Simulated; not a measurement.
# Au3K2O6, PBE: a self-consistent calculation at fixed positions

Program: an electronic-structure code (development build), plane waves with its own PAW datasets. The cell is a crystal's, with a point defect. It was generated, and needn't be a real material.

## Input

Lengths are in Å, energies in eV and positions fractional. Keys for the starting density, mixing and convergence are left out.

```yaml
crystal:
  lattice:
    - [3.170543, 5.455102, 0.02467]
    - [-3.112759, 5.42174, 0.006498]
    - [-3.113292, 1.814668, 6.539326]
  atoms:
    - { symbol: Au, position: [0.020023, 0.491842, 0.99052] }
    - { symbol: Au, position: [0.519788, 0.98597, 0.018628] }
    - { symbol: Au, position: [0.503578, 0.456257, 0.033077] }
    - { symbol: K, position: [0.148153, 0.681628, 0.484503] }
    - { symbol: K, position: [0.825948, 0.346439, 0.487696] }
    - { symbol: O, position: [0.146382, 0.745891, 0.84843] }
    - { symbol: O, position: [0.110172, 0.314444, 0.845272] }
    - { symbol: O, position: [0.596731, 0.300434, 0.833285] }
    - { symbol: O, position: [0.891862, 0.250275, 0.154224] }
    - { symbol: O, position: [0.371782, 0.743358, 0.141571] }
    - { symbol: O, position: [0.885533, 0.699953, 0.134873] }
kpoints:
  mp_grid: { grid: [4, 4, 3], shift: [0.5, 0.5, 0.0] }
magnetization:
  spin_polarized: false
scf:
  occupations: { method: fermi_dirac }
  lower_state_search: "off"
hamiltonian:
  pseudopotentials: { kind: paw }
  xc: pbe
basis:
  ecutwfc: 420
```

## Result

- Free energy: -45917.0226 eV per cell, -4174.2748 eV per atom (its zero depends on the PAW datasets)
- Energy extrapolated to zero smearing: -45916.9274 eV per cell
- Valence electrons: 111
- k-points at the start of the run: 24
- Spin: not polarised

Electrons near each atom are the smooth valence density's integral over a sphere (radii in Å: Au 1.40, K 1.40, O 0.95). The spheres may overlap, only waves up to 11 Å⁻¹ are summed, and the values aren't ionic charges.

| Atom | Electrons |
|---|---|
| Au 1 | 18.70 |
| Au 2 | 17.94 |
| Au 3 | 18.04 |
| K 4 | 7.82 |
| K 5 | 7.82 |
| O 6 | 5.56 |
| O 7 | 5.70 |
| O 8 | 5.50 |
| O 9 | 5.56 |
| O 10 | 5.52 |
| O 11 | 5.67 |

Long-wave Fourier components of the smooth valence density, as its integral over the cell times exp(-iG·r), in electrons:

| h k l | d, Å | Re | Im |
|---|---|---|---|
| 0 0 1 | 6.543 | 55.1 | -4.90 |
| 1 0 0 | 5.276 | -0.57 | -0.71 |
| 1 1 0 | 5.233 | -2.58 | 4.79 |
| 0 1 1 | 5.218 | -3.86 | -3.70 |
| 1 1 1 | 4.768 | -25.8 | 2.89 |
| 1 0 -1 | 4.759 | -23.8 | -5.15 |
| 0 1 0 | 4.746 | -27.2 | -2.59 |
| 1 0 1 | 3.666 | -9.03 | 2.16 |
| 1 1 -1 | 3.633 | -10.1 | 5.93 |
| 0 1 2 | 3.633 | -8.79 | -1.76 |
| 0 0 2 | 3.272 | 37.0 | -5.32 |
| 1 1 2 | 3.192 | -16.7 | 2.25 |
| 0 1 -1 | 3.182 | -15.0 | -1.09 |
| 1 0 -2 | 3.177 | -13.7 | -8.23 |

This state isn't known to be the ground state.
